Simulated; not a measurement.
# Nb2C3, PBE: a self-consistent calculation at fixed positions

Program: an electronic-structure code (development build), plane waves with its own PAW datasets. The cell is a known structure type with other elements put in, then strained and with its atoms displaced. It was generated, and needn't be a real material.

## Input

Lengths are in Å, energies in eV and positions fractional. Keys for the starting density, mixing and convergence are left out.

```yaml
crystal:
  lattice:
    - [2.4827, 2.350168, -0.003875]
    - [2.4773, -2.344618, -0.038751]
    - [-1.217189, -0.037275, -4.730208]
  atoms:
    - { symbol: Nb, position: [0.811787, 0.802792, 0.197348] }
    - { symbol: Nb, position: [0.172629, 0.166984, 0.794291] }
    - { symbol: C, position: [0.308598, 0.296662, 0.265234] }
    - { symbol: C, position: [0.706723, 0.712564, 0.733726] }
    - { symbol: C, position: [0.486173, 0.504658, 0.501834] }
kpoints:
  mp_grid: { grid: [5, 5, 4], shift: [0.5, 0.0, 0.5] }
magnetization:
  spin_polarized: false
scf:
  occupations: { method: fermi_dirac }
  lower_state_search: "off"
hamiltonian:
  pseudopotentials: { kind: paw }
  xc: pbe
basis:
  ecutwfc: 420
```

## Result

- Free energy: -9855.8114 eV per cell, -1971.1623 eV per atom (its zero depends on the PAW datasets)
- Energy extrapolated to zero smearing: -9855.7564 eV per cell
- Valence electrons: 38
- k-points at the start of the run: 50
- Spin: not polarised

Electrons near each atom are the smooth valence density's integral over a sphere (radii in Å: Nb 1.40, C 1.06). The spheres may overlap, only waves up to 11 Å⁻¹ are summed, and the values aren't ionic charges.

| Atom | Electrons |
|---|---|
| Nb 1 | 11.47 |
| Nb 2 | 11.50 |
| C 3 | 4.36 |
| C 4 | 4.33 |
| C 5 | 4.75 |

Long-wave Fourier components of the smooth valence density, as its integral over the cell times exp(-iG·r), in electrons:

| h k l | d, Å | Re | Im |
|---|---|---|---|
| 0 0 1 | 4.740 | 2.14 | 0.19 |
| 0 1 0 | 3.364 | 2.42 | 0.72 |
| 1 0 0 | 3.358 | 2.29 | 0.18 |
| 1 0 -1 | 3.006 | -3.07 | -0.24 |
| 0 1 -1 | 2.973 | -3.04 | -0.89 |
| 0 1 1 | 2.559 | 9.12 | 1.37 |
| 1 0 1 | 2.535 | 9.12 | 1.14 |
| 1 1 0 | 2.407 | -7.82 | -0.59 |
| 1 1 -1 | 2.391 | -12.6 | -1.10 |
| 0 0 2 | 2.370 | -9.68 | -0.48 |
| 1 -1 0 | 2.347 | 14.9 | -0.33 |
| 1 0 -2 | 2.123 | -8.25 | -0.14 |
| 1 -1 -1 | 2.116 | 1.01 | -0.37 |
| 0 1 -2 | 2.099 | -8.19 | -0.30 |

This state isn't known to be the ground state.
